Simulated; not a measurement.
# Ti2Te2, r2SCAN: a self-consistent calculation at fixed positions

Program: an electronic-structure code (development build), plane waves with its own PAW datasets. The cell is a known structure type with other elements put in, at an estimated volume. It was generated, and needn't be a real material.

## Input

Lengths are in Å, energies in eV and positions fractional. Keys for the starting density, mixing and convergence are left out.

```yaml
crystal:
  lattice:
    - [3.00410663, 3.00410663, 0.0]
    - [-3.00410663, 3.00410663, 0.0]
    - [0.0, 0.0, 6.00821326]
  atoms:
    - { symbol: Ti, position: [0.0, 0.0, 0.0], spin: 2.0 }
    - { symbol: Ti, position: [0.5, 0.5, 0.5], spin: -2.0 }
    - { symbol: Te, position: [0.0, 0.0, 0.5] }
    - { symbol: Te, position: [0.5, 0.5, 0.0] }
kpoints:
  mp_grid: { grid: [4, 4, 3], shift: [0.5, 0.5, 0.0] }
magnetization:
  spin_polarized: true
scf:
  occupations: { method: fermi_dirac }
hamiltonian:
  pseudopotentials: { kind: paw }
  xc: r2scan
basis:
  ecutwfc: 500
```

## Result

- Free energy: -19000.7139 eV per cell, -4750.1785 eV per atom (its zero depends on the PAW datasets)
- Energy extrapolated to zero smearing: -19000.6979 eV per cell
- Valence electrons: 56
- k-points at the start of the run: 24 (the crystal's symmetry wasn't imposed)
- Spin: collinear
- Total spin moment of the cell: about 0.0 μB

Electrons near each atom are the smooth valence density's integral over a sphere (radii in Å: Ti 1.40, Te 1.40). The spheres may overlap, only waves up to 11 Å⁻¹ are summed, and the values aren't ionic charges. The spin moments are the program's own, from other spheres that don't overlap.

| Atom | Electrons | Spin moment, μB |
|---|---|---|
| Ti 1 | 10.54 | 1.62 |
| Ti 2 | 10.54 | -1.62 |
| Te 3 | 14.24 | 0.00 |
| Te 4 | 14.24 | 0.00 |

Long-wave Fourier components of the smooth valence density, as its integral over the cell times exp(-iG·r), in electrons:

| h k l | d, Å | Re | Im |
|---|---|---|---|
| 0 1 1 | 3.469 | -5.09 | 0.00 |
| 0 1 -1 | 3.469 | -5.04 | 0.00 |
| 1 0 1 | 3.469 | -5.07 | 0.00 |
| 1 0 -1 | 3.469 | -5.07 | 0.00 |
| 0 0 2 | 3.004 | 33.3 | 0.00 |
| 1 1 0 | 3.004 | 33.4 | 0.00 |
| 1 -1 0 | 3.004 | 33.4 | 0.00 |
| 0 2 0 | 2.124 | 23.6 | 0.00 |
| 1 1 2 | 2.124 | 23.3 | 0.00 |
| 1 1 -2 | 2.124 | 23.7 | 0.00 |
| 1 -1 2 | 2.124 | 23.7 | 0.00 |
| 1 -1 -2 | 2.124 | 23.3 | 0.00 |
| 2 0 0 | 2.124 | 23.4 | 0.00 |
| 1 2 1 | 1.812 | -1.59 | 0.00 |

This state isn't known to be the ground state.
